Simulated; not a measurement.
# Si8Sr4, a composed functional: a self-consistent calculation at fixed positions

Program: an electronic-structure code (development build), plane waves with its own PAW datasets. The cell matches entry 1542132 of the Crystallography Open Database, at 1.027 times its volume per atom.

## Input

Lengths are in Å, energies in eV and positions fractional. Keys for the starting density, mixing and convergence are left out.

```yaml
crystal:
  lattice:
    - [6.59365677, 0.0, 0.0]
    - [0.0, 6.59365677, 0.0]
    - [0.0, 0.0, 6.59365677]
  atoms:
    - { symbol: Si, position: [0.088, 0.088, 0.088] }
    - { symbol: Si, position: [0.162, 0.838, 0.338] }
    - { symbol: Si, position: [0.412, 0.912, 0.588] }
    - { symbol: Si, position: [0.338, 0.162, 0.838] }
    - { symbol: Si, position: [0.588, 0.412, 0.912] }
    - { symbol: Si, position: [0.662, 0.662, 0.662] }
    - { symbol: Si, position: [0.912, 0.588, 0.412] }
    - { symbol: Si, position: [0.838, 0.338, 0.162] }
    - { symbol: Sr, position: [0.375, 0.375, 0.375] }
    - { symbol: Sr, position: [0.875, 0.125, 0.625] }
    - { symbol: Sr, position: [0.125, 0.625, 0.875] }
    - { symbol: Sr, position: [0.625, 0.875, 0.125] }
kpoints:
  mp_grid: { grid: [3, 3, 3], shift: [0.0, 0.0, 0.0] }
magnetization:
  spin_polarized: false
scf:
  occupations: { method: gaussian, width: 0.2393 }
  lower_state_search: "off"
hamiltonian:
  pseudopotentials: { kind: paw }
  xc: { exchange: { pbe: 0.51, slater: 0.49 }, correlation: lyp }
basis:
  ecutwfc: 420
```

## Result

- Free energy: -18828.5091 eV per cell, -1569.0424 eV per atom (its zero depends on the PAW datasets)
- Energy extrapolated to zero smearing: -18828.4661 eV per cell
- Valence electrons: 72
- k-points at the start of the run: 4
- Spin: not polarised

Electrons near each atom are the smooth valence density's integral over a sphere (radii in Å: Si 1.40, Sr 1.40). The spheres may overlap, only waves up to 11 Å⁻¹ are summed, and the values aren't ionic charges.

| Atom | Electrons |
|---|---|
| Si 1 | 3.45 |
| Si 2 | 3.45 |
| Si 3 | 3.45 |
| Si 4 | 3.45 |
| Si 5 | 3.45 |
| Si 6 | 3.45 |
| Si 7 | 3.45 |
| Si 8 | 3.45 |
| Sr 9 | 8.04 |
| Sr 10 | 8.04 |
| Sr 11 | 8.04 |
| Sr 12 | 8.04 |

Long-wave Fourier components of the smooth valence density, as its integral over the cell times exp(-iG·r), in electrons:

| h k l | d, Å | Re | Im |
|---|---|---|---|
| 0 1 1 | 4.662 | 0.00 | 5.09 |
| 0 1 -1 | 4.662 | 0.00 | 5.09 |
| 1 0 1 | 4.662 | 0.00 | 5.09 |
| 1 0 -1 | 4.662 | 0.00 | -5.09 |
| 1 1 0 | 4.662 | 0.00 | 5.09 |
| 1 -1 0 | 4.662 | 0.00 | 5.09 |
| 1 1 1 | 3.807 | -4.66 | 4.66 |
| 1 1 -1 | 3.807 | -4.66 | -4.66 |
| 1 -1 1 | 3.807 | -4.66 | -4.66 |
| 1 -1 -1 | 3.807 | -4.66 | 4.66 |
| 0 1 2 | 2.949 | 0.00 | -13.9 |
| 0 1 -2 | 2.949 | 0.00 | 13.9 |
| 0 2 1 | 2.949 | 13.9 | 0.00 |
| 0 2 -1 | 2.949 | -13.9 | 0.00 |

This state isn't known to be the ground state.
